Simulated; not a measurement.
# Eu4Pd2Si6, r2SCAN: a self-consistent calculation at fixed positions

Program: an electronic-structure code (development build), plane waves with its own PAW datasets. The cell is strained, with displaced atoms. It was generated, and needn't be a real material.

## Input

Lengths are in Å, energies in eV and positions fractional. Keys for the starting density, mixing and convergence are left out.

```yaml
crystal:
  lattice:
    - [4.393769, 7.254904, -0.280638]
    - [-4.251537, 7.172787, -0.187342]
    - [-0.048884, -0.141571, 4.377439]
  atoms:
    - { symbol: Eu, position: [0.516051, 0.493837, 0.984455] }
    - { symbol: Eu, position: [0.474667, 0.0019, 0.022799] }
    - { symbol: Eu, position: [0.986372, 0.489054, 0.978294] }
    - { symbol: Pd, position: [0.338035, 0.328395, 0.453515] }
    - { symbol: Pd, position: [0.681278, 0.691716, 0.500363] }
    - { symbol: Si, position: [0.145614, 0.183873, 0.52947] }
    - { symbol: Si, position: [0.835736, 0.350026, 0.509088] }
    - { symbol: Si, position: [0.671947, 0.15828, 0.467339] }
    - { symbol: Si, position: [0.828437, 0.81067, 0.513913] }
    - { symbol: Si, position: [0.179731, 0.674199, 0.498532] }
    - { symbol: Si, position: [0.348199, 0.807312, 0.491731] }
    - { symbol: Eu, position: [0.995516, 0.009091, 0.015269] }
kpoints:
  mp_grid: { grid: [3, 3, 4], shift: [0.0, 0.5, 0.5] }
magnetization:
  spin_polarized: false
scf:
  occupations: { method: gaussian, width: 0.0905 }
  lower_state_search: standard
hamiltonian:
  pseudopotentials: { kind: paw }
  xc: r2scan
basis:
  ecutwfc: 500
```

## Result

- Free energy: -52904.1323 eV per cell, -4408.6777 eV per atom (its zero depends on the PAW datasets)
- Energy extrapolated to zero smearing: -52904.0860 eV per cell
- Valence electrons: 128
- k-points at the start of the run: 18
- Spin: not polarised

Electrons near each atom are the smooth valence density's integral over a sphere (radii in Å: Eu 1.40, Pd 1.40, Si 1.40). The spheres may overlap, only waves up to 11 Å⁻¹ are summed, and the values aren't ionic charges.

| Atom | Electrons |
|---|---|
| Eu 1 | 14.63 |
| Eu 2 | 14.63 |
| Eu 3 | 14.69 |
| Pd 4 | 17.39 |
| Pd 5 | 17.81 |
| Si 6 | 3.40 |
| Si 7 | 3.48 |
| Si 8 | 3.28 |
| Si 9 | 4.25 |
| Si 10 | 3.40 |
| Si 11 | 3.45 |
| Eu 12 | 14.63 |

Long-wave Fourier components of the smooth valence density, as its integral over the cell times exp(-iG·r), in electrons:

| h k l | d, Å | Re | Im |
|---|---|---|---|
| 1 0 0 | 7.471 | -12.3 | 2.15 |
| 0 1 0 | 7.352 | -11.8 | -1.20 |
| 1 1 0 | 7.202 | -16.6 | -3.99 |
| 0 0 1 | 4.370 | 7.80 | -4.08 |
| 1 -1 0 | 4.321 | 24.5 | -1.97 |
| 2 1 0 | 4.230 | 23.5 | -3.98 |
| 1 2 0 | 4.165 | 23.0 | -3.86 |
| 1 0 -1 | 3.860 | 14.7 | -4.40 |
| 1 1 -1 | 3.847 | 10.8 | -7.30 |
| 0 1 -1 | 3.781 | 13.4 | 0.12 |
| 2 0 0 | 3.736 | 24.4 | 5.86 |
| 0 1 1 | 3.732 | 6.57 | -7.22 |
| 1 0 1 | 3.690 | 7.36 | 2.80 |
| 0 2 0 | 3.676 | 21.2 | 2.79 |

This state isn't known to be the ground state.
